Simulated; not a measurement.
# Fe6Pd2, PBE: a self-consistent calculation at fixed positions

Program: an electronic-structure code (development build), plane waves with its own PAW datasets. The cell is strained, with displaced atoms. It was generated, and needn't be a real material.

## Input

Lengths are in Å, energies in eV and positions fractional. Keys for the starting density, mixing and convergence are left out.

```yaml
crystal:
  lattice:
    - [7.399333, 0.030715, -0.043992]
    - [0.015357, 3.719462, -0.011574]
    - [-0.021996, -0.011574, 3.756544]
  atoms:
    - { symbol: Fe, position: [0.972896, 0.494444, 0.494525] }
    - { symbol: Fe, position: [0.511396, 0.504188, 0.503976] }
    - { symbol: Fe, position: [0.259442, 0.006921, 0.472813] }
    - { symbol: Fe, position: [0.75825, 0.008775, 0.505533] }
    - { symbol: Fe, position: [0.24036, 0.486836, 0.001052] }
    - { symbol: Fe, position: [0.742195, 0.479171, 0.0073] }
    - { symbol: Pd, position: [0.001972, 0.997997, 0.968717] }
    - { symbol: Pd, position: [0.490678, 0.968735, 0.02577] }
kpoints:
  mp_grid: { grid: [3, 5, 5], shift: [0.0, 0.0, 0.0] }
magnetization:
  spin_polarized: false
scf:
  occupations: { method: fermi_dirac }
  lower_state_search: "off"
hamiltonian:
  pseudopotentials: { kind: paw }
  xc: pbe
basis:
  ecutwfc: 420
```

## Result

- Free energy: -40825.0451 eV per cell, -5103.1306 eV per atom (its zero depends on the PAW datasets)
- Energy extrapolated to zero smearing: -40824.7372 eV per cell
- Valence electrons: 132
- k-points at the start of the run: 38
- Spin: not polarised

Electrons near each atom are the smooth valence density's integral over a sphere (radii in Å: Fe 1.40, Pd 1.40). The spheres may overlap, only waves up to 11 Å⁻¹ are summed, and the values aren't ionic charges.

| Atom | Electrons |
|---|---|
| Fe 1 | 15.78 |
| Fe 2 | 15.76 |
| Fe 3 | 15.73 |
| Fe 4 | 15.85 |
| Fe 5 | 15.70 |
| Fe 6 | 15.82 |
| Pd 7 | 17.51 |
| Pd 8 | 17.53 |

Long-wave Fourier components of the smooth valence density, as the integral over the cell of the density times exp(-iG·r), in electrons:

| h k l | d, Å | Re | Im |
|---|---|---|---|
| 1 0 0 | 7.399 | -0.09 | 2.46 |
| 0 0 1 | 3.756 | 1.15 | -2.07 |
| 0 1 0 | 3.719 | 1.23 | -1.30 |
| 2 0 0 | 3.699 | 0.68 | 3.72 |
| 1 0 -1 | 3.365 | 2.37 | -7.96 |
| 1 1 0 | 3.334 | 1.10 | -6.76 |
| 1 0 1 | 3.334 | -1.73 | -0.05 |
| 1 -1 0 | 3.312 | -0.74 | -0.73 |
| 2 0 -1 | 2.651 | -0.69 | -8.00 |
| 0 1 -1 | 2.651 | -0.71 | 1.40 |
| 0 1 1 | 2.635 | -0.43 | 0.62 |
| 2 1 0 | 2.634 | -0.20 | 8.88 |
| 2 0 1 | 2.620 | 0.29 | -3.44 |
| 2 -1 0 | 2.612 | 0.14 | -1.78 |

This state isn't known to be the ground state. Spin polarisation was switched off, and a magnetic state may lie much lower.
